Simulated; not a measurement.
# Cl2Mg3Ba, a composed functional: a self-consistent calculation at fixed positions

Program: an electronic-structure code (development build), plane waves with its own PAW datasets. The cell is a crystal's, with a point defect. It was generated, and needn't be a real material.

## Input

Lengths are in Å, energies in eV and positions fractional. Keys for the starting density, mixing and convergence are left out.

```yaml
crystal:
  lattice:
    - [2.468546, 4.340487, 0.010275]
    - [-2.473009, 4.343063, -0.007676]
    - [0.030362, 0.002539, 8.442971]
  atoms:
    - { symbol: Cl, position: [0.378362, 0.326948, 0.228842] }
    - { symbol: Cl, position: [0.703318, 0.628259, 0.707484] }
    - { symbol: Mg, position: [0.324608, 0.333186, 0.653314] }
    - { symbol: Mg, position: [0.698306, 0.673226, 0.390496] }
    - { symbol: Ba, position: [0.979604, 0.965944, 0.021305] }
    - { symbol: Mg, position: [0.988013, 0.136334, 0.540338] }
kpoints:
  mp_grid: { grid: [4, 4, 2], shift: [0.5, 0.0, 0.0] }
magnetization:
  spin_polarized: false
scf:
  occupations: { method: fermi_dirac, width: 0.0843 }
  lower_state_search: "off"
hamiltonian:
  pseudopotentials: { kind: paw }
  xc: { exchange: r2scan, correlation: pbe }
basis:
  ecutwfc: 500
```

## Result

- Free energy: -13912.6044 eV per cell, -2318.7674 eV per atom (its zero depends on the PAW datasets)
- Energy extrapolated to zero smearing: -13912.5677 eV per cell
- Valence electrons: 54
- k-points at the start of the run: 16
- Spin: not polarised

Electrons near each atom are the smooth valence density's integral over a sphere (radii in Å: Cl 1.28, Mg 1.40, Ba 1.40). The spheres may overlap, only waves up to 11 Å⁻¹ are summed, and the values aren't ionic charges.

| Atom | Electrons |
|---|---|
| Cl 1 | 6.23 |
| Cl 2 | 6.29 |
| Mg 3 | 8.86 |
| Mg 4 | 8.78 |
| Ba 5 | 7.30 |
| Mg 6 | 9.00 |

Long-wave Fourier components of the smooth valence density, as its integral over the cell times exp(-iG·r), in electrons:

| h k l | d, Å | Re | Im |
|---|---|---|---|
| 0 0 1 | 8.443 | -14.3 | 2.75 |
| 1 1 0 | 4.342 | -3.02 | -2.36 |
| 0 1 0 | 4.297 | -2.97 | -5.91 |
| 1 0 0 | 4.293 | 2.18 | 2.96 |
| 0 0 2 | 4.221 | 1.90 | -8.79 |
| 1 1 1 | 3.862 | 7.22 | 9.06 |
| 1 1 -1 | 3.860 | 5.21 | 9.65 |
| 0 1 -1 | 3.839 | 1.03 | 4.93 |
| 1 0 1 | 3.837 | 3.85 | -1.33 |
| 0 1 1 | 3.820 | 9.45 | 2.70 |
| 1 0 -1 | 3.817 | -2.01 | -5.26 |
| 1 1 2 | 3.028 | 18.3 | -10.2 |
| 1 1 -2 | 3.026 | 2.58 | -3.59 |
| 0 1 -2 | 3.020 | 25.5 | 1.63 |

This state isn't known to be the ground state.
